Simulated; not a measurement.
# Hg4Br4Ag4Se4, r2SCAN: a self-consistent calculation at fixed positions

Program: an electronic-structure code (development build), plane waves with its own PAW datasets. The cell is a known structure type with other elements put in, then strained and with its atoms displaced. It was generated, and needn't be a real material.

## Input

Lengths are in Å, energies in eV and positions fractional. Keys for the starting density, mixing and convergence are left out.

```yaml
crystal:
  lattice:
    - [9.819717, -0.40368, 0.00391]
    - [-0.19502, 4.734339, -0.130308]
    - [0.00382, -0.263523, 9.007125]
  atoms:
    - { symbol: Hg, position: [0.257208, 0.508701, 0.75945] }
    - { symbol: Hg, position: [0.752531, 0.50931, 0.215351] }
    - { symbol: Br, position: [0.266021, 0.011711, 0.989407] }
    - { symbol: Br, position: [0.740541, 0.022643, 0.014554] }
    - { symbol: Br, position: [0.242033, 0.016302, 0.490048] }
    - { symbol: Br, position: [0.736919, 0.98189, 0.521326] }
    - { symbol: Ag, position: [0.068774, 0.022879, 0.210631] }
    - { symbol: Ag, position: [0.411455, 0.032084, 0.204129] }
    - { symbol: Ag, position: [0.575246, 0.000646, 0.803138] }
    - { symbol: Ag, position: [0.924288, 0.988424, 0.777756] }
    - { symbol: Se, position: [0.008348, 0.512068, 0.747256] }
    - { symbol: Se, position: [0.485776, 0.484485, 0.744666] }
    - { symbol: Se, position: [0.491897, 0.486929, 0.249226] }
    - { symbol: Se, position: [0.978867, 0.50526, 0.249344] }
    - { symbol: Hg, position: [0.002597, 0.503967, 0.486798] }
    - { symbol: Hg, position: [0.500559, 0.505791, 0.482984] }
kpoints:
  mp_grid: { grid: [2, 4, 2], shift: [0.5, 0.0, 0.0] }
magnetization:
  spin_polarized: false
scf:
  occupations: { method: gaussian, width: 0.0834 }
  lower_state_search: "off"
hamiltonian:
  pseudopotentials: { kind: paw }
  xc: r2scan
basis:
  ecutwfc: 500
```

## Result

- Free energy: -118812.5448 eV per cell, -7425.7841 eV per atom (its zero depends on the PAW datasets)
- Energy extrapolated to zero smearing: -118812.5448 eV per cell
- Valence electrons: 248
- k-points at the start of the run: 8
- Spin: not polarised

Electrons near each atom are the smooth valence density's integral over a sphere (radii in Å: Hg 1.40, Br 1.40, Ag 1.40, Se 1.40). The spheres may overlap, only waves up to 11 Å⁻¹ are summed, and the values aren't ionic charges.

| Atom | Electrons |
|---|---|
| Hg 1 | 18.77 |
| Hg 2 | 18.75 |
| Br 3 | 6.21 |
| Br 4 | 6.17 |
| Br 5 | 6.08 |
| Br 6 | 6.08 |
| Ag 7 | 18.02 |
| Ag 8 | 18.27 |
| Ag 9 | 18.08 |
| Ag 10 | 18.05 |
| Se 11 | 15.36 |
| Se 12 | 15.48 |
| Se 13 | 15.79 |
| Se 14 | 15.79 |
| Hg 15 | 18.95 |
| Hg 16 | 19.02 |

Long-wave Fourier components of the smooth valence density, as its integral over the cell times exp(-iG·r), in electrons:

| h k l | d, Å | Re | Im |
|---|---|---|---|
| 1 0 0 | 9.795 | -0.87 | -1.76 |
| 0 0 1 | 8.996 | -14.3 | -2.80 |
| 1 0 -1 | 6.635 | -10.6 | 3.82 |
| 1 0 1 | 6.617 | 4.06 | 1.56 |
| 2 0 0 | 4.897 | 69.8 | 8.61 |
| 0 1 0 | 4.716 | -35.6 | -3.50 |
| 0 0 2 | 4.498 | -86.9 | -2.20 |
| 1 -1 0 | 4.393 | 4.57 | -4.61 |
| 2 0 -1 | 4.306 | -31.0 | 3.58 |
| 2 0 1 | 4.297 | -22.7 | -0.63 |
| 0 1 -1 | 4.278 | 49.2 | -6.26 |
| 1 1 0 | 4.119 | -3.27 | 5.76 |
| 1 0 -2 | 4.092 | -0.81 | 5.65 |
| 1 0 2 | 4.084 | -6.24 | -1.58 |

This state isn't known to be the ground state.
